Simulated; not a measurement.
# MnCl2, B3LYP: a self-consistent calculation at fixed positions

Program: an electronic-structure code (development build), plane waves with its own PAW datasets. The cell is a known structure type with other elements put in, then strained and with its atoms displaced. It was generated, and needn't be a real material.

## Input

Lengths are in Å, energies in eV and positions fractional. Keys for the starting density, mixing and convergence are left out.

```yaml
crystal:
  lattice:
    - [3.735829, 0.015377, 0.022813]
    - [-1.854597, 3.100204, -0.023385]
    - [0.036966, -0.022413, 5.922159]
  atoms:
    - { symbol: Mn, position: [0.002062, 0.999463, 0.006805], spin: 4.5 }
    - { symbol: Cl, position: [0.319136, 0.657355, 0.239877] }
    - { symbol: Cl, position: [0.657268, 0.323545, 0.749146] }
kpoints:
  mp_grid: { grid: [3, 4, 2], shift: [0, 0, 0] }
magnetization:
  spin_polarized: true
scf:
  occupations: { method: fermi_dirac, width: 0.1069 }
hamiltonian:
  pseudopotentials: { kind: paw }
  xc: b3lyp
basis:
  ecutwfc: 420
```

## Result

The hybrid ran on the mesh above. Its free energy and density were then corrected to a 6×6×3 mesh, by adding the change that a BLYP run showed between the two meshes.

- Free energy: -6078.9100 eV per cell, -2026.3033 eV per atom (its zero depends on the PAW datasets)
- Valence electrons: 29
- k-points at the start of the run: 14
- Spin: collinear
- Total spin moment of the cell: about 5.0 μB

Electrons near each atom are the smooth valence density's integral over a sphere (radii in Å: Mn 1.40, Cl 1.28). The spheres may overlap, only waves up to 11 Å⁻¹ are summed, and the values aren't ionic charges. The spin moments are the program's own, from other spheres that don't overlap.

| Atom | Electrons | Spin moment, μB |
|---|---|---|
| Mn 1 | 13.83 | 4.43 |
| Cl 2 | 6.28 | 0.10 |
| Cl 3 | 6.25 | 0.10 |

Long-wave Fourier components of the smooth valence density, as the integral over the cell of the density times exp(-iG·r), in electrons:

| h k l | d, Å | Re | Im |
|---|---|---|---|
| 0 0 1 | 5.922 | 13.5 | -0.52 |
| 1 0 0 | 3.214 | 6.92 | -0.42 |
| 1 -1 0 | 3.190 | 6.70 | -0.23 |
| 0 1 0 | 3.108 | 6.79 | -0.19 |
| 0 0 2 | 2.961 | 3.34 | -1.36 |
| 1 0 1 | 2.833 | 4.19 | -1.20 |
| 1 -1 1 | 2.825 | 15.3 | -0.33 |
| 1 0 -1 | 2.817 | 15.4 | 0.52 |
| 1 -1 -1 | 2.791 | 4.31 | 0.37 |
| 0 1 -1 | 2.761 | 4.30 | 0.31 |
| 0 1 1 | 2.743 | 14.9 | 0.10 |
| 1 -1 2 | 2.186 | 10.4 | -0.68 |
| 1 0 2 | 2.185 | 9.70 | -0.60 |
| 1 0 -2 | 2.170 | 10.3 | 0.63 |

This state isn't known to be the ground state. The atoms' spin moments are those before the correction to the finer mesh.
